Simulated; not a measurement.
# ErSi2Ru2, a composed functional: a self-consistent calculation at fixed positions

Program: an electronic-structure code (development build), plane waves with its own PAW datasets. The cell is a known structure type with other elements put in, at an estimated volume. It was generated, and needn't be a real material.

## Input

Lengths are in Å, energies in eV and positions fractional. Keys for the starting density, mixing and convergence are left out.

```yaml
crystal:
  lattice:
    - [0.0, 4.156584, 0.0]
    - [4.156584, 0.0, 0.0]
    - [2.078292, 2.078292, -4.860961]
  atoms:
    - { symbol: Er, position: [0.0, 0.0, 0.0] }
    - { symbol: Si, position: [0.3726, 0.3726, 0.2548] }
    - { symbol: Si, position: [0.6274, 0.6274, 0.7452] }
    - { symbol: Ru, position: [0.75, 0.25, 0.5] }
    - { symbol: Ru, position: [0.25, 0.75, 0.5] }
kpoints:
  mp_grid: { grid: [5, 5, 4], shift: [0.0, 0.0, 0.5] }
magnetization:
  spin_polarized: false
scf:
  occupations: { method: fermi_dirac }
hamiltonian:
  pseudopotentials: { kind: paw }
  xc: { exchange: r2scan, correlation: pbesol }
basis:
  ecutwfc: 500
```

## Result

- Free energy: -25191.4399 eV per cell, -5038.2880 eV per atom (its zero depends on the PAW datasets)
- Energy extrapolated to zero smearing: -25191.2229 eV per cell
- Valence electrons: 62
- k-points at the start of the run: 50 (the crystal's symmetry wasn't imposed)
- Spin: not polarised

Electrons near each atom are the smooth valence density's integral over a sphere (radii in Å: Er 1.40, Si 1.40, Ru 1.40). The spheres may overlap, only waves up to 11 Å⁻¹ are summed, and the values aren't ionic charges.

| Atom | Electrons |
|---|---|
| Er 1 | 19.91 |
| Si 2 | 3.96 |
| Si 3 | 3.96 |
| Ru 4 | 15.44 |
| Ru 5 | 15.44 |

Long-wave Fourier components of the smooth valence density, as its integral over the cell times exp(-iG·r), in electrons:

| h k l | d, Å | Re | Im |
|---|---|---|---|
| 0 0 1 | 4.861 | -8.19 | 0.00 |
| 0 1 0 | 3.822 | 14.0 | 0.00 |
| 0 1 1 | 3.822 | 14.0 | 0.00 |
| 1 0 0 | 3.822 | 14.0 | 0.00 |
| 1 0 1 | 3.822 | 14.0 | 0.00 |
| 1 1 1 | 2.939 | -2.65 | 0.00 |
| 1 -1 0 | 2.939 | -2.65 | 0.00 |
| 0 1 2 | 2.556 | 13.9 | 0.00 |
| 0 1 -1 | 2.556 | 13.9 | 0.00 |
| 1 0 2 | 2.556 | 13.9 | 0.00 |
| 1 0 -1 | 2.556 | 13.9 | 0.00 |
| 1 1 0 | 2.515 | 28.8 | 0.00 |
| 1 1 2 | 2.515 | 28.8 | 0.00 |
| 1 -1 1 | 2.515 | 28.8 | 0.00 |

This state isn't known to be the ground state.
